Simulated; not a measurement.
# Pt2IrS3, BLYP: a self-consistent calculation at fixed positions

Program: an electronic-structure code (development build), plane waves with its own PAW datasets. The cell is a crystal's, with a point defect. It was generated, and needn't be a real material.

## Input

Lengths are in Å, energies in eV and positions fractional. Keys for the starting density, mixing and convergence are left out.

```yaml
crystal:
  lattice:
    - [5.274599, 3.071865, 0.019639]
    - [-1.746617, 3.051803, -0.00279]
    - [0.015917, 0.004617, 5.045622]
  atoms:
    - { symbol: Pt, position: [0.038254, 0.039702, 0.969407] }
    - { symbol: Pt, position: [0.517151, 0.537882, 0.989979] }
    - { symbol: Ir, position: [0.135852, 0.549241, 0.269571] }
    - { symbol: S, position: [0.657905, 0.041093, 0.255427] }
    - { symbol: S, position: [0.373804, 0.970249, 0.781094] }
    - { symbol: S, position: [0.832118, 0.495969, 0.75617] }
kpoints:
  mp_grid: { grid: [3, 5, 4], shift: [0.0, 0.0, 0.5] }
magnetization:
  spin_polarized: false
scf:
  occupations: { method: fermi_dirac }
  lower_state_search: "off"
hamiltonian:
  pseudopotentials: { kind: paw }
  xc: blyp
basis:
  ecutwfc: 420
```

## Result

- Free energy: -39775.6438 eV per cell, -6629.2740 eV per atom (its zero depends on the PAW datasets)
- Energy extrapolated to zero smearing: -39775.5535 eV per cell
- Valence electrons: 71
- k-points at the start of the run: 30
- Spin: not polarised

Electrons near each atom are the smooth valence density's integral over a sphere (radii in Å: Pt 1.40, Ir 1.40, S 1.32). The spheres may overlap, only waves up to 11 Å⁻¹ are summed, and the values aren't ionic charges.

| Atom | Electrons |
|---|---|
| Pt 1 | 17.42 |
| Pt 2 | 17.63 |
| Ir 3 | 15.96 |
| S 4 | 5.36 |
| S 5 | 5.92 |
| S 6 | 5.55 |

Long-wave Fourier components of the smooth valence density, as its integral over the cell times exp(-iG·r), in electrons:

| h k l | d, Å | Re | Im |
|---|---|---|---|
| 1 0 0 | 6.104 | 5.66 | -8.30 |
| 0 0 1 | 5.045 | 28.4 | -5.74 |
| 1 0 1 | 3.901 | -7.99 | -6.18 |
| 1 0 -1 | 3.877 | 4.47 | 3.90 |
| 0 1 0 | 3.516 | -7.80 | 3.04 |
| 1 1 0 | 3.057 | 12.4 | -1.59 |
| 2 0 0 | 3.052 | 16.6 | -14.8 |
| 1 -1 0 | 3.037 | 7.65 | 4.78 |
| 0 1 -1 | 2.887 | -1.12 | -8.22 |
| 0 1 1 | 2.883 | 3.37 | 7.60 |
| 2 0 1 | 2.619 | 4.39 | -1.76 |
| 1 1 1 | 2.616 | 31.3 | -4.77 |
| 1 1 -1 | 2.612 | 2.88 | -13.0 |
| 1 -1 1 | 2.607 | 27.5 | 8.99 |

This state isn't known to be the ground state.
